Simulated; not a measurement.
# Br6Ir2, PBEsol: a self-consistent calculation at fixed positions

Program: an electronic-structure code (development build), plane waves with its own PAW datasets. The cell is strained, with displaced atoms. It was generated, and needn't be a real material.

## Input

Lengths are in Å, energies in eV and positions fractional. Keys for the starting density, mixing and convergence are left out.

```yaml
crystal:
  lattice:
    - [5.9709, -0.030731, -0.28518]
    - [3.012229, -5.50462, -0.262215]
    - [2.198346, -0.140769, -6.150411]
  atoms:
    - { symbol: Br, position: [0.426081, 0.651652, 0.229759] }
    - { symbol: Br, position: [0.922975, 0.655265, 0.783916] }
    - { symbol: Br, position: [0.585125, 0.333278, 0.776989] }
    - { symbol: Br, position: [0.072183, 0.348579, 0.228785] }
    - { symbol: Ir, position: [0.15838, 0.664242, 0.002835] }
    - { symbol: Ir, position: [0.839163, 0.332916, 0.002018] }
    - { symbol: Br, position: [0.234376, 0.998797, 0.774564] }
    - { symbol: Br, position: [0.764643, 0.998986, 0.230789] }
kpoints:
  mp_grid: { grid: [4, 4, 3], shift: [0.0, 0.5, 0.5] }
magnetization:
  spin_polarized: false
scf:
  occupations: { method: gaussian, width: 0.0842 }
  lower_state_search: "off"
hamiltonian:
  pseudopotentials: { kind: paw }
  xc: pbesol
basis:
  ecutwfc: 420
```

## Result

- Free energy: -40018.6782 eV per cell, -5002.3348 eV per atom (its zero depends on the PAW datasets)
- Energy extrapolated to zero smearing: -40018.6782 eV per cell
- Valence electrons: 76
- k-points at the start of the run: 24
- Spin: not polarised

Electrons near each atom are the smooth valence density's integral over a sphere (radii in Å: Br 1.40, Ir 1.40). The spheres may overlap, only waves up to 11 Å⁻¹ are summed, and the values aren't ionic charges.

| Atom | Electrons |
|---|---|
| Br 1 | 6.16 |
| Br 2 | 6.32 |
| Br 3 | 6.15 |
| Br 4 | 6.30 |
| Ir 5 | 16.24 |
| Ir 6 | 16.26 |
| Br 7 | 6.22 |
| Br 8 | 6.22 |

Long-wave Fourier components of the smooth valence density, as the integral over the cell of the density times exp(-iG·r), in electrons:

| h k l | d, Å | Re | Im |
|---|---|---|---|
| 0 0 1 | 6.034 | 34.5 | -0.59 |
| 0 1 0 | 5.485 | -15.5 | -0.25 |
| 1 0 0 | 4.948 | 15.8 | 0.55 |
| 1 1 0 | 4.924 | 13.3 | 0.29 |
| 1 1 1 | 4.737 | 12.6 | 0.21 |
| 1 0 1 | 4.625 | 15.2 | 0.16 |
| 0 1 1 | 4.148 | -12.7 | 0.65 |
| 0 1 -1 | 3.975 | -12.9 | -0.63 |
| 1 0 -1 | 3.336 | 11.4 | 0.32 |
| 1 1 -1 | 3.282 | 9.23 | 0.35 |
| 1 1 2 | 3.119 | 8.58 | -0.28 |
| 1 -1 0 | 3.058 | -20.1 | -0.04 |
| 1 0 2 | 3.049 | 10.0 | -0.21 |
| 1 2 0 | 3.041 | -19.4 | -0.54 |

This state isn't known to be the ground state.
